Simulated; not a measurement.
# Rh2Nb6, r2SCAN: a self-consistent calculation at fixed positions

Program: an electronic-structure code (development build), plane waves with its own PAW datasets. The cell is a known structure type with other elements put in, at an estimated volume. It was generated, and needn't be a real material.

## Input

Lengths are in Å, energies in eV and positions fractional. Keys for the starting density, mixing and convergence are left out.

```yaml
crystal:
  lattice:
    - [5.068789, 0.0, 0.0]
    - [0.0, 5.068789, 0.0]
    - [0.0, 0.0, 5.068789]
  atoms:
    - { symbol: Rh, position: [0.0, 0.0, 0.0] }
    - { symbol: Rh, position: [0.5, 0.5, 0.5] }
    - { symbol: Nb, position: [0.25, 0.0, 0.5] }
    - { symbol: Nb, position: [0.5, 0.75, 0.0] }
    - { symbol: Nb, position: [0.75, 0.0, 0.5] }
    - { symbol: Nb, position: [0.5, 0.25, 0.0] }
    - { symbol: Nb, position: [0.0, 0.5, 0.75] }
    - { symbol: Nb, position: [0.0, 0.5, 0.25] }
kpoints:
  mp_grid: { grid: [4, 4, 4], shift: [0.5, 0.5, 0.5] }
magnetization:
  spin_polarized: false
scf:
  occupations: { method: fermi_dirac }
  lower_state_search: "off"
hamiltonian:
  pseudopotentials: { kind: paw }
  xc: r2scan
basis:
  ecutwfc: 500
```

## Result

- Free energy: -40214.5637 eV per cell, -5026.8205 eV per atom (its zero depends on the PAW datasets)
- Energy extrapolated to zero smearing: -40214.4603 eV per cell
- Valence electrons: 112
- k-points at the start of the run: 4
- Spin: not polarised

Electrons near each atom are the smooth valence density's integral over a sphere (radii in Å: Rh 1.40, Nb 1.40). The spheres may overlap, only waves up to 11 Å⁻¹ are summed, and the values aren't ionic charges.

| Atom | Electrons |
|---|---|
| Rh 1 | 16.54 |
| Rh 2 | 16.54 |
| Nb 3 | 11.59 |
| Nb 4 | 11.59 |
| Nb 5 | 11.59 |
| Nb 6 | 11.59 |
| Nb 7 | 11.59 |
| Nb 8 | 11.59 |

Long-wave Fourier components of the smooth valence density, as its integral over the cell times exp(-iG·r), in electrons:

| h k l | d, Å | Re | Im |
|---|---|---|---|
| 0 1 1 | 3.584 | 8.17 | 0.00 |
| 0 1 -1 | 3.584 | 8.17 | 0.00 |
| 1 0 1 | 3.584 | 8.17 | 0.00 |
| 1 0 -1 | 3.584 | 8.17 | 0.00 |
| 1 1 0 | 3.584 | 8.17 | 0.00 |
| 1 -1 0 | 3.584 | 8.17 | 0.00 |
| 0 0 2 | 2.534 | 29.4 | 0.00 |
| 0 2 0 | 2.534 | 29.4 | 0.00 |
| 2 0 0 | 2.534 | 29.4 | 0.00 |
| 0 1 2 | 2.267 | 18.4 | 0.00 |
| 0 1 -2 | 2.267 | 18.4 | 0.00 |
| 0 2 1 | 2.267 | -18.4 | 0.00 |
| 0 2 -1 | 2.267 | -18.4 | 0.00 |
| 1 0 2 | 2.267 | -18.4 | 0.00 |

This state isn't known to be the ground state.
